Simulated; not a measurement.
# Bi2Hf4Au2S2, PBE: a self-consistent calculation at fixed positions

Program: an electronic-structure code (development build), plane waves with its own PAW datasets. The cell is a known structure type with other elements put in, then strained and with its atoms displaced. It was generated, and needn't be a real material.

## Input

Lengths are in Å, energies in eV and positions fractional. Keys for the starting density, mixing and convergence are left out.

```yaml
crystal:
  lattice:
    - [3.814111, 0.002064, -0.0035]
    - [1.903731, -6.14382, -0.003608]
    - [0.00758, -0.002499, -8.264006]
  atoms:
    - { symbol: Bi, position: [0.322699, 0.407422, 0.748533] }
    - { symbol: Bi, position: [0.720814, 0.592702, 0.252308] }
    - { symbol: Hf, position: [0.355915, 0.308376, 0.436539] }
    - { symbol: Hf, position: [0.668784, 0.709924, 0.939046] }
    - { symbol: Hf, position: [0.648074, 0.700034, 0.566164] }
    - { symbol: Hf, position: [0.35954, 0.291232, 0.063722] }
    - { symbol: Au, position: [0.976512, 0.012154, 0.500427] }
    - { symbol: Au, position: [0.00556, 0.006744, 0.010495] }
    - { symbol: S, position: [0.952889, 0.133769, 0.753912] }
    - { symbol: S, position: [0.06611, 0.857183, 0.24308] }
kpoints:
  mp_grid: { grid: [5, 3, 2], shift: [0.0, 0.5, 0.5] }
magnetization:
  spin_polarized: false
scf:
  occupations: { method: fermi_dirac }
  lower_state_search: "off"
hamiltonian:
  pseudopotentials: { kind: paw }
  xc: pbe
basis:
  ecutwfc: 420
```

## Result

- Free energy: -115772.5842 eV per cell, -11577.2584 eV per atom (its zero depends on the PAW datasets)
- Energy extrapolated to zero smearing: -115772.4481 eV per cell
- Valence electrons: 184
- k-points at the start of the run: 15
- Spin: not polarised

Electrons near each atom are the smooth valence density's integral over a sphere (radii in Å: Bi 1.40, Hf 1.40, Au 1.40, S 1.32). The spheres may overlap, only waves up to 11 Å⁻¹ are summed, and the values aren't ionic charges.

| Atom | Electrons |
|---|---|
| Bi 1 | 13.32 |
| Bi 2 | 13.35 |
| Hf 3 | 24.20 |
| Hf 4 | 24.13 |
| Hf 5 | 24.13 |
| Hf 6 | 24.18 |
| Au 7 | 18.38 |
| Au 8 | 18.60 |
| S 9 | 5.76 |
| S 10 | 5.87 |

Long-wave Fourier components of the smooth valence density, as its integral over the cell times exp(-iG·r), in electrons:

| h k l | d, Å | Re | Im |
|---|---|---|---|
| 0 0 1 | 8.264 | 0.28 | -1.12 |
| 0 1 0 | 6.145 | -8.79 | -1.37 |
| 0 1 1 | 4.933 | -9.73 | 0.20 |
| 0 1 -1 | 4.930 | 17.0 | 0.86 |
| 0 0 2 | 4.132 | 58.0 | -3.00 |
| 1 0 0 | 3.644 | -18.2 | 4.21 |
| 1 1 0 | 3.642 | -18.7 | 3.60 |
| 0 1 2 | 3.430 | 21.5 | -3.65 |
| 0 1 -2 | 3.428 | 21.2 | 0.83 |
| 1 0 1 | 3.336 | -7.13 | -2.54 |
| 1 1 1 | 3.335 | 5.37 | -0.69 |
| 1 0 -1 | 3.332 | 10.7 | 1.03 |
| 1 1 -1 | 3.330 | -12.7 | -0.69 |
| 0 2 0 | 3.072 | -29.0 | -1.22 |

This state isn't known to be the ground state.
